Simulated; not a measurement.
# Ba2Si2Li2, RPBE: a self-consistent calculation at fixed positions

Program: an electronic-structure code (development build), plane waves with its own PAW datasets. The cell is a known structure type with other elements put in, then strained and with its atoms displaced. It was generated, and needn't be a real material.

## Input

Lengths are in Å, energies in eV and positions fractional. Keys for the starting density, mixing and convergence are left out.

```yaml
crystal:
  lattice:
    - [4.638776, 0.02769, -0.00192]
    - [-2.295408, 3.97887, -0.012121]
    - [-0.003533, -0.027797, 8.525349]
  atoms:
    - { symbol: Ba, position: [0.996054, 0.99244, 0.003351] }
    - { symbol: Ba, position: [0.981558, 0.962222, 0.494945] }
    - { symbol: Si, position: [0.655921, 0.329465, 0.25244] }
    - { symbol: Si, position: [0.314837, 0.64467, 0.74755] }
    - { symbol: Li, position: [0.321439, 0.670123, 0.255031] }
    - { symbol: Li, position: [0.661379, 0.337932, 0.74388] }
kpoints:
  mp_grid: { grid: [5, 5, 2], shift: [0.0, 0.0, 0.5] }
magnetization:
  spin_polarized: false
scf:
  occupations: { method: fermi_dirac }
  lower_state_search: "off"
hamiltonian:
  pseudopotentials: { kind: paw }
  xc: rpbe
basis:
  ecutwfc: 420
```

## Result

- Free energy: -13607.8756 eV per cell, -2267.9793 eV per atom (its zero depends on the PAW datasets)
- Energy extrapolated to zero smearing: -13607.7528 eV per cell
- Valence electrons: 34
- k-points at the start of the run: 25
- Spin: not polarised

Electrons near each atom are the smooth valence density's integral over a sphere (radii in Å: Ba 1.40, Si 1.40, Li 1.40). The spheres may overlap, only waves up to 11 Å⁻¹ are summed, and the values aren't ionic charges.

| Atom | Electrons |
|---|---|
| Ba 1 | 7.39 |
| Ba 2 | 7.41 |
| Si 3 | 3.11 |
| Si 4 | 3.08 |
| Li 5 | 2.76 |
| Li 6 | 2.74 |

Long-wave Fourier components of the smooth valence density, as its integral over the cell times exp(-iG·r), in electrons:

| h k l | d, Å | Re | Im |
|---|---|---|---|
| 0 0 1 | 8.525 | -0.31 | -0.46 |
| 0 0 2 | 4.263 | 2.07 | 0.09 |
| 1 0 0 | 4.032 | 6.45 | 0.45 |
| 0 1 0 | 3.992 | 5.86 | 1.34 |
| 1 -1 0 | 3.990 | 6.25 | -0.95 |
| 1 0 -1 | 3.650 | 0.60 | -0.28 |
| 1 0 1 | 3.639 | -0.37 | -0.56 |
| 0 1 -1 | 3.625 | -0.45 | -0.28 |
| 1 -1 1 | 3.618 | 0.54 | 0.48 |
| 1 -1 -1 | 3.610 | -0.29 | 0.45 |
| 0 1 1 | 3.607 | 0.91 | -1.40 |
| 1 0 -2 | 2.935 | 9.11 | 0.55 |
| 0 1 -2 | 2.924 | 9.55 | 0.87 |
| 1 0 2 | 2.923 | 9.34 | 0.72 |

This state isn't known to be the ground state.
